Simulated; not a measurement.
# Li2Ta2Ge2O10, a composed functional: a self-consistent calculation at fixed positions

Program: an electronic-structure code (development build), plane waves with its own PAW datasets. The cell is strained, with displaced atoms. It was generated, and needn't be a real material.

## Input

Lengths are in Å, energies in eV and positions fractional. Keys for the starting density, mixing and convergence are left out.

```yaml
crystal:
  lattice:
    - [3.718013, 3.990391, 0.054509]
    - [3.61402, -3.893334, -0.007071]
    - [3.533495, -0.002115, -6.207818]
  atoms:
    - { symbol: Li, position: [0.289674, 0.697992, 0.261415] }
    - { symbol: Li, position: [0.679326, 0.308837, 0.753095] }
    - { symbol: Ta, position: [0.000884, 0.006028, 0.99436] }
    - { symbol: Ta, position: [0.001221, 0.014798, 0.491408] }
    - { symbol: Ge, position: [0.35073, 0.656508, 0.748462] }
    - { symbol: Ge, position: [0.637652, 0.344483, 0.263588] }
    - { symbol: O, position: [0.082079, 0.958667, 0.237566] }
    - { symbol: O, position: [0.920113, 0.057768, 0.752309] }
    - { symbol: O, position: [0.700491, 0.670468, 0.183338] }
    - { symbol: O, position: [0.304779, 0.285721, 0.34844] }
    - { symbol: O, position: [0.304771, 0.277678, 0.853864] }
    - { symbol: O, position: [0.712007, 0.709491, 0.642071] }
    - { symbol: O, position: [0.244588, 0.767452, 0.926822] }
    - { symbol: O, position: [0.232326, 0.739287, 0.578862] }
    - { symbol: O, position: [0.766856, 0.23546, 0.054758] }
    - { symbol: O, position: [0.777867, 0.243989, 0.424358] }
kpoints:
  mp_grid: { grid: [4, 4, 3], shift: [0.0, 0.0, 0.5] }
magnetization:
  spin_polarized: false
scf:
  occupations: { method: fermi_dirac }
  lower_state_search: "off"
hamiltonian:
  pseudopotentials: { kind: paw }
  xc:
    exchange: { pbe: { weight: 1.0, kappa: 1.221, mu: 0.2354 } }
    correlation: { pbe: { weight: 1.0, beta: 0.0528 } }
basis:
  ecutwfc: 420
```

## Result

- Free energy: -34694.3314 eV per cell, -2168.3957 eV per atom (its zero depends on the PAW datasets)
- Energy extrapolated to zero smearing: -34694.3314 eV per cell
- Valence electrons: 120
- k-points at the start of the run: 26
- Spin: not polarised

Electrons near each atom are the smooth valence density's integral over a sphere (radii in Å: Li 1.40, Ta 1.40, Ge 1.40, O 0.95). The spheres may overlap, only waves up to 11 Å⁻¹ are summed, and the values aren't ionic charges.

| Atom | Electrons |
|---|---|
| Li 1 | 3.27 |
| Li 2 | 3.52 |
| Ta 3 | 12.63 |
| Ta 4 | 12.80 |
| Ge 5 | 16.50 |
| Ge 6 | 16.72 |
| O 7 | 6.00 |
| O 8 | 5.98 |
| O 9 | 5.99 |
| O 10 | 6.00 |
| O 11 | 5.89 |
| O 12 | 5.86 |
| O 13 | 6.07 |
| O 14 | 6.08 |
| O 15 | 5.91 |
| O 16 | 6.12 |

Long-wave Fourier components of the smooth valence density, as its integral over the cell times exp(-iG·r), in electrons:

| h k l | d, Å | Re | Im |
|---|---|---|---|
| 0 0 1 | 6.230 | -1.44 | -0.27 |
| 1 0 0 | 5.041 | 8.42 | -0.69 |
| 1 0 1 | 4.928 | 18.9 | -1.37 |
| 0 1 0 | 4.892 | 9.57 | -2.24 |
| 0 1 1 | 4.859 | -18.4 | 0.30 |
| 1 -1 0 | 3.941 | 14.0 | -0.79 |
| 1 1 1 | 3.664 | -1.28 | 0.01 |
| 1 -1 -1 | 3.354 | 22.4 | 1.41 |
| 1 0 -1 | 3.351 | -15.5 | -1.92 |
| 1 -1 1 | 3.307 | -23.5 | -3.26 |
| 0 1 -1 | 3.284 | 19.8 | -1.56 |
| 0 1 2 | 3.254 | 39.3 | -1.20 |
| 1 0 2 | 3.252 | 36.3 | -1.12 |
| 1 1 0 | 3.197 | 49.5 | -1.69 |

This state isn't known to be the ground state.
